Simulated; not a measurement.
# InAu3, a composed functional: a self-consistent calculation at fixed positions

Program: an electronic-structure code (development build), plane waves with its own PAW datasets. The cell is a known structure type with other elements put in, then strained and with its atoms displaced. It was generated, and needn't be a real material.

## Input

Lengths are in Å, energies in eV and positions fractional. Keys for the starting density, mixing and convergence are left out.

```yaml
crystal:
  lattice:
    - [4.424484, -0.093727, -0.06466]
    - [-0.058012, 2.916705, 0.035403]
    - [-0.070061, 0.061977, 4.990045]
  atoms:
    - { symbol: In, position: [0.045999, 0.978198, 0.9965] }
    - { symbol: Au, position: [0.496403, 0.51911, 0.156111] }
    - { symbol: Au, position: [0.98048, 0.48463, 0.523537] }
    - { symbol: Au, position: [0.513742, 0.893825, 0.679535] }
kpoints:
  mp_grid: { grid: [3, 4, 2], shift: [0, 0, 0] }
magnetization:
  spin_polarized: false
scf:
  occupations: { method: fermi_dirac, width: 0.0539 }
hamiltonian:
  pseudopotentials: { kind: paw }
  xc: { preset: r2scan0, exx: 0.352 }
basis:
  ecutwfc: 500
```

## Result

The hybrid ran on the mesh above. Its free energy and density were then corrected to a 4×6×4 mesh, by adding the change that an r2SCAN run showed between the two meshes.

- Free energy: -45088.7627 eV per cell, -11272.1907 eV per atom (its zero depends on the PAW datasets)
- Valence electrons: 70
- k-points at the start of the run: 14
- Spin: not polarised

Electrons near each atom are the smooth valence density's integral over a sphere (radii in Å: In 1.40, Au 1.40). The spheres may overlap, only waves up to 11 Å⁻¹ are summed, and the values aren't ionic charges.

| Atom | Electrons |
|---|---|
| In 1 | 11.81 |
| Au 2 | 18.18 |
| Au 3 | 18.14 |
| Au 4 | 18.19 |

Long-wave Fourier components of the smooth valence density, as its integral over the cell times exp(-iG·r), in electrons:

| h k l | d, Å | Re | Im |
|---|---|---|---|
| 0 0 1 | 4.987 | -3.26 | 3.72 |
| 1 0 0 | 4.420 | -5.73 | -0.01 |
| 1 0 -1 | 3.355 | -4.94 | -5.72 |
| 1 0 1 | 3.263 | -7.69 | -3.34 |
| 0 1 0 | 2.914 | -6.48 | 8.39 |
| 0 1 1 | 2.542 | 2.85 | 13.8 |
| 0 0 2 | 2.494 | 5.72 | -19.0 |
| 0 1 -1 | 2.491 | 11.5 | -13.7 |
| 1 -1 0 | 2.480 | -1.46 | 5.16 |
| 1 1 0 | 2.389 | -1.63 | -8.85 |
| 1 -1 -1 | 2.253 | 25.0 | 9.84 |
| 2 0 0 | 2.210 | 29.0 | -1.98 |
| 1 0 -2 | 2.198 | 20.6 | -12.7 |
| 1 -1 1 | 2.189 | 16.0 | -16.9 |

This state isn't known to be the ground state.
